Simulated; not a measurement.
# Ag2Hg2As2S6, r2SCAN: a self-consistent calculation at fixed positions

Program: an electronic-structure code (development build), plane waves with its own PAW datasets. The cell is a slab in vacuum. It was generated, and needn't be a real material.

## Input

Lengths are in Å, energies in eV and positions fractional. Keys for the starting density, mixing and convergence are left out.

```yaml
crystal:
  lattice:
    - [6.525127, 0.0, 0.0]
    - [1.673645, 7.513507, 0.0]
    - [0.0, 0.0, 16.901574]
  atoms:
    - { symbol: Ag, position: [0.314782, 0.909486, 0.181793] }
    - { symbol: Ag, position: [0.210237, 0.456613, 0.188523] }
    - { symbol: Hg, position: [0.775358, 0.304465, 0.098787] }
    - { symbol: Hg, position: [0.785609, 0.981032, 0.295103] }
    - { symbol: As, position: [0.836831, 0.778166, 0.085503] }
    - { symbol: As, position: [0.728854, 0.500454, 0.307681] }
    - { symbol: S, position: [0.470326, 0.886902, 0.310493] }
    - { symbol: S, position: [0.993493, 0.092332, 0.020821] }
    - { symbol: S, position: [0.91807, 0.268139, 0.248513] }
    - { symbol: S, position: [0.600656, 0.613937, 0.113623] }
    - { symbol: S, position: [0.003696, 0.739986, 0.196539] }
    - { symbol: S, position: [0.416324, 0.175635, 0.114854] }
kpoints:
  mp_grid: { grid: [3, 3, 1], shift: [0.0, 0.0, 0.0] }
magnetization:
  spin_polarized: false
scf:
  occupations: { method: fermi_dirac }
  lower_state_search: "off"
hamiltonian:
  pseudopotentials: { kind: paw }
  xc: r2scan
basis:
  ecutwfc: 500
```

## Result

- Free energy: -58022.5038 eV per cell, -4835.2086 eV per atom (its zero depends on the PAW datasets)
- Energy extrapolated to zero smearing: -58022.3376 eV per cell
- Valence electrons: 144
- k-points at the start of the run: 5
- Spin: not polarised

Electrons near each atom are the smooth valence density's integral over a sphere (radii in Å: Ag 1.40, Hg 1.40, As 1.40, S 1.32). The spheres may overlap, only waves up to 11 Å⁻¹ are summed, and the values aren't ionic charges.

| Atom | Electrons |
|---|---|
| Ag 1 | 17.99 |
| Ag 2 | 18.00 |
| Hg 3 | 18.67 |
| Hg 4 | 18.57 |
| As 5 | 14.00 |
| As 6 | 13.73 |
| S 7 | 5.26 |
| S 8 | 5.10 |
| S 9 | 5.31 |
| S 10 | 5.35 |
| S 11 | 5.51 |
| S 12 | 5.10 |

Long-wave Fourier components of the smooth valence density, as its integral over the cell times exp(-iG·r), in electrons:

| h k l | d, Å | Re | Im |
|---|---|---|---|
| 0 0 1 | 16.902 | 47.3 | -111 |
| 0 0 2 | 8.451 | -44.8 | -48.5 |
| 0 1 0 | 7.513 | 4.55 | 2.52 |
| 0 1 1 | 6.866 | 3.20 | -6.53 |
| 0 1 -1 | 6.866 | -6.62 | -1.92 |
| 1 0 0 | 6.369 | 10.2 | 29.1 |
| 1 0 1 | 5.960 | 25.4 | -1.88 |
| 1 0 -1 | 5.960 | -8.12 | 6.95 |
| 0 0 3 | 5.634 | -12.9 | -1.18 |
| 0 1 2 | 5.615 | -3.94 | 0.15 |
| 0 1 -2 | 5.615 | 1.32 | -15.1 |
| 1 1 0 | 5.482 | 2.80 | -5.39 |
| 1 1 1 | 5.214 | 0.95 | -1.04 |
| 1 1 -1 | 5.214 | 6.21 | -2.70 |

This state isn't known to be the ground state.
